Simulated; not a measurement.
# F6VHf, HSE06: a self-consistent calculation at fixed positions

Program: an electronic-structure code (development build), plane waves with its own PAW datasets. The cell matches entry 1532184 of the Crystallography Open Database, at 1.007 times its volume per atom.

## Input

Lengths are in Å, energies in eV and positions fractional. Keys for the starting density, mixing and convergence are left out.

```yaml
crystal:
  lattice:
    - [0.0, 4.029766, 4.029766]
    - [4.029766, 0.0, 4.029766]
    - [4.029766, 4.029766, 0.0]
  atoms:
    - { symbol: F, position: [0.24491, 0.24491, 0.75509] }
    - { symbol: F, position: [0.75509, 0.75509, 0.24491] }
    - { symbol: F, position: [0.75509, 0.24491, 0.24491] }
    - { symbol: F, position: [0.24491, 0.75509, 0.75509] }
    - { symbol: F, position: [0.24491, 0.75509, 0.24491] }
    - { symbol: F, position: [0.75509, 0.24491, 0.75509] }
    - { symbol: V, position: [0.5, 0.5, 0.5] }
    - { symbol: Hf, position: [0.0, 0.0, 0.0] }
kpoints:
  mp_grid: { grid: [2, 2, 2], shift: [0, 0, 0] }
magnetization:
  spin_polarized: false
scf:
  occupations: { method: fermi_dirac, width: 0.033 }
hamiltonian:
  pseudopotentials: { kind: paw }
  xc: hse06
basis:
  ecutwfc: 420
```

## Result

The hybrid ran on the mesh above. Its free energy and density were then corrected to a 4×4×4 mesh, by adding the change that a PBE run showed between the two meshes.

- Free energy: -23489.2452 eV per cell, -2936.1557 eV per atom (its zero depends on the PAW datasets)
- Valence electrons: 81
- k-points at the start of the run: 3
- Spin: not polarised

Electrons near each atom are the smooth valence density's integral over a sphere (radii in Å: F 0.96, V 1.40, Hf 1.40). The spheres may overlap, only waves up to 11 Å⁻¹ are summed, and the values aren't ionic charges.

| Atom | Electrons |
|---|---|
| F 1 | 6.81 |
| F 2 | 6.81 |
| F 3 | 6.81 |
| F 4 | 6.81 |
| F 5 | 6.81 |
| F 6 | 6.81 |
| V 7 | 12.23 |
| Hf 8 | 24.67 |

Long-wave Fourier components of the smooth valence density, as its integral over the cell times exp(-iG·r), in electrons:

| h k l | d, Å | Re | Im |
|---|---|---|---|
| 0 0 1 | 4.653 | 12.0 | 0.00 |
| 0 1 0 | 4.653 | 12.0 | 0.00 |
| 1 0 0 | 4.653 | 12.0 | 0.00 |
| 1 1 1 | 4.653 | 12.0 | 0.00 |
| 0 1 1 | 4.030 | 42.2 | 0.00 |
| 1 0 1 | 4.030 | 42.2 | 0.00 |
| 1 1 0 | 4.030 | 42.2 | 0.00 |
| 1 2 1 | 2.849 | 14.0 | 0.00 |
| 2 1 1 | 2.849 | 14.0 | 0.00 |
| 0 1 -1 | 2.849 | 14.0 | 0.00 |
| 1 0 -1 | 2.849 | 14.0 | 0.00 |
| 1 1 2 | 2.849 | 14.0 | 0.00 |
| 1 -1 0 | 2.849 | 14.0 | 0.00 |
| 0 1 2 | 2.430 | 7.48 | 0.00 |

This state isn't known to be the ground state.
